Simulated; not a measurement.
# O8Mn2W2, r2SCAN: a self-consistent calculation at fixed positions

Program: an electronic-structure code (development build), plane waves with its own PAW datasets. The cell matches entry 8103833 of the Crystallography Open Database, at 1.018 times its volume per atom.

## Input

Lengths are in Å, energies in eV and positions fractional. Keys for the starting density, mixing and convergence are left out.

```yaml
crystal:
  lattice:
    - [4.84912848, 0.0, 0.0]
    - [0.0, 5.79480914, 0.0]
    - [0.07679128, 0.0, 4.9994414]
  atoms:
    - { symbol: O, position: [0.2528, 0.3776, 0.108] }
    - { symbol: O, position: [0.7472, 0.3776, 0.392] }
    - { symbol: O, position: [0.7472, 0.6224, 0.892] }
    - { symbol: O, position: [0.2528, 0.6224, 0.608] }
    - { symbol: O, position: [0.21, 0.0987, 0.5568] }
    - { symbol: O, position: [0.79, 0.0987, 0.9432] }
    - { symbol: O, position: [0.79, 0.9013, 0.4432] }
    - { symbol: O, position: [0.21, 0.9013, 0.0568] }
    - { symbol: Mn, position: [0.5, 0.6804, 0.25] }
    - { symbol: Mn, position: [0.5, 0.3196, 0.75] }
    - { symbol: W, position: [0.0, 0.1815, 0.25] }
    - { symbol: W, position: [0.0, 0.8185, 0.75] }
kpoints:
  mp_grid: { grid: [4, 3, 4], shift: [0.5, 0.0, 0.5] }
magnetization:
  spin_polarized: false
scf:
  occupations: { method: fermi_dirac }
  lower_state_search: "off"
hamiltonian:
  pseudopotentials: { kind: paw }
  xc: r2scan
basis:
  ecutwfc: 500
```

## Result

- Free energy: -33150.6104 eV per cell, -2762.5509 eV per atom (its zero depends on the PAW datasets)
- Energy extrapolated to zero smearing: -33150.3941 eV per cell
- Valence electrons: 106
- k-points at the start of the run: 16
- Spin: not polarised

Electrons near each atom are the smooth valence density's integral over a sphere (radii in Å: O 0.95, Mn 1.40, W 1.40). The spheres may overlap, only waves up to 11 Å⁻¹ are summed, and the values aren't ionic charges.

| Atom | Electrons |
|---|---|
| O 1 | 5.77 |
| O 2 | 5.77 |
| O 3 | 5.77 |
| O 4 | 5.77 |
| O 5 | 5.79 |
| O 6 | 5.79 |
| O 7 | 5.79 |
| O 8 | 5.79 |
| Mn 9 | 14.13 |
| Mn 10 | 14.13 |
| W 11 | 13.46 |
| W 12 | 13.46 |

Long-wave Fourier components of the smooth valence density, as its integral over the cell times exp(-iG·r), in electrons:

| h k l | d, Å | Re | Im |
|---|---|---|---|
| 0 1 0 | 5.795 | 0.32 | 0.00 |
| 1 0 0 | 4.849 | 0.33 | 0.00 |
| 0 1 1 | 3.785 | 0.33 | 0.00 |
| 0 1 -1 | 3.785 | -0.33 | 0.00 |
| 1 1 0 | 3.719 | 21.1 | 0.00 |
| 1 -1 0 | 3.719 | 21.1 | 0.00 |
| 1 1 1 | 3.001 | -30.7 | 0.00 |
| 1 -1 1 | 3.001 | 30.7 | 0.00 |
| 1 1 -1 | 2.967 | 30.0 | 0.00 |
| 1 -1 -1 | 2.967 | -30.0 | 0.00 |
| 0 2 0 | 2.897 | -15.7 | 0.00 |
| 0 2 1 | 2.507 | -7.80 | 0.00 |
| 0 2 -1 | 2.507 | 7.80 | 0.00 |
| 0 0 2 | 2.500 | -14.6 | 0.00 |

This state isn't known to be the ground state.
